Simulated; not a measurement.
# Zr4Ni8, PBE: a self-consistent calculation at fixed positions

Program: an electronic-structure code (development build), plane waves with its own PAW datasets. The cell is disordered. It was generated, and needn't be a real material.

## Input

Lengths are in Å, energies in eV and positions fractional. Keys for the starting density, mixing and convergence are left out.

```yaml
crystal:
  lattice:
    - [5.126691, -0.148016, -0.304368]
    - [0.122838, 6.388028, -0.289554]
    - [-0.302203, -0.202198, 5.684832]
  atoms:
    - { symbol: Zr, position: [0.078381, 0.15583, 0.223165] }
    - { symbol: Zr, position: [0.606644, 0.776349, 0.555603] }
    - { symbol: Zr, position: [0.112634, 0.478126, 0.764851] }
    - { symbol: Zr, position: [0.410609, 0.817184, 0.04439] }
    - { symbol: Ni, position: [0.57073, 0.382243, 0.639418] }
    - { symbol: Ni, position: [0.39814, 0.475228, 0.259869] }
    - { symbol: Ni, position: [0.631405, 0.157446, 0.935349] }
    - { symbol: Ni, position: [0.602167, 0.130483, 0.332213] }
    - { symbol: Ni, position: [0.749868, 0.507619, 0.048502] }
    - { symbol: Ni, position: [0.098482, 0.775427, 0.47903] }
    - { symbol: Ni, position: [0.964599, 0.09113, 0.64468] }
    - { symbol: Ni, position: [0.903904, 0.82546, 0.955962] }
kpoints:
  mp_grid: { grid: [4, 3, 3], shift: [0.5, 0.0, 0.5] }
magnetization:
  spin_polarized: false
scf:
  occupations: { method: fermi_dirac }
  lower_state_search: "off"
hamiltonian:
  pseudopotentials: { kind: paw }
  xc: pbe
basis:
  ecutwfc: 420
```

## Result

- Free energy: -63453.2648 eV per cell, -5287.7721 eV per atom (its zero depends on the PAW datasets)
- Energy extrapolated to zero smearing: -63453.0789 eV per cell
- Valence electrons: 192
- k-points at the start of the run: 18
- Spin: not polarised

Electrons near each atom are the smooth valence density's integral over a sphere (radii in Å: Zr 1.40, Ni 1.38). The spheres may overlap, only waves up to 11 Å⁻¹ are summed, and the values aren't ionic charges.

| Atom | Electrons |
|---|---|
| Zr 1 | 10.16 |
| Zr 2 | 10.23 |
| Zr 3 | 10.13 |
| Zr 4 | 10.38 |
| Ni 5 | 17.87 |
| Ni 6 | 17.85 |
| Ni 7 | 17.86 |
| Ni 8 | 17.96 |
| Ni 9 | 17.81 |
| Ni 10 | 17.67 |
| Ni 11 | 17.80 |
| Ni 12 | 17.97 |

Long-wave Fourier components of the smooth valence density, as its integral over the cell times exp(-iG·r), in electrons:

| h k l | d, Å | Re | Im |
|---|---|---|---|
| 0 1 0 | 6.374 | 0.81 | -7.65 |
| 0 0 1 | 5.642 | 3.25 | -0.49 |
| 1 0 0 | 5.105 | -9.20 | 29.1 |
| 0 1 -1 | 4.410 | -5.24 | -1.14 |
| 0 1 1 | 4.061 | -5.68 | 7.33 |
| 1 -1 0 | 4.016 | 6.24 | -16.8 |
| 1 0 -1 | 4.016 | 11.4 | 1.56 |
| 1 1 0 | 3.954 | 39.1 | 34.3 |
| 1 0 1 | 3.591 | -15.2 | 41.8 |
| 1 1 -1 | 3.471 | -21.6 | -11.7 |
| 1 -1 -1 | 3.329 | -5.69 | -10.1 |
| 1 -1 1 | 3.218 | -4.25 | -4.53 |
| 0 2 0 | 3.187 | 0.00 | -4.39 |
| 1 1 1 | 3.046 | -19.3 | -2.67 |

This state isn't known to be the ground state.
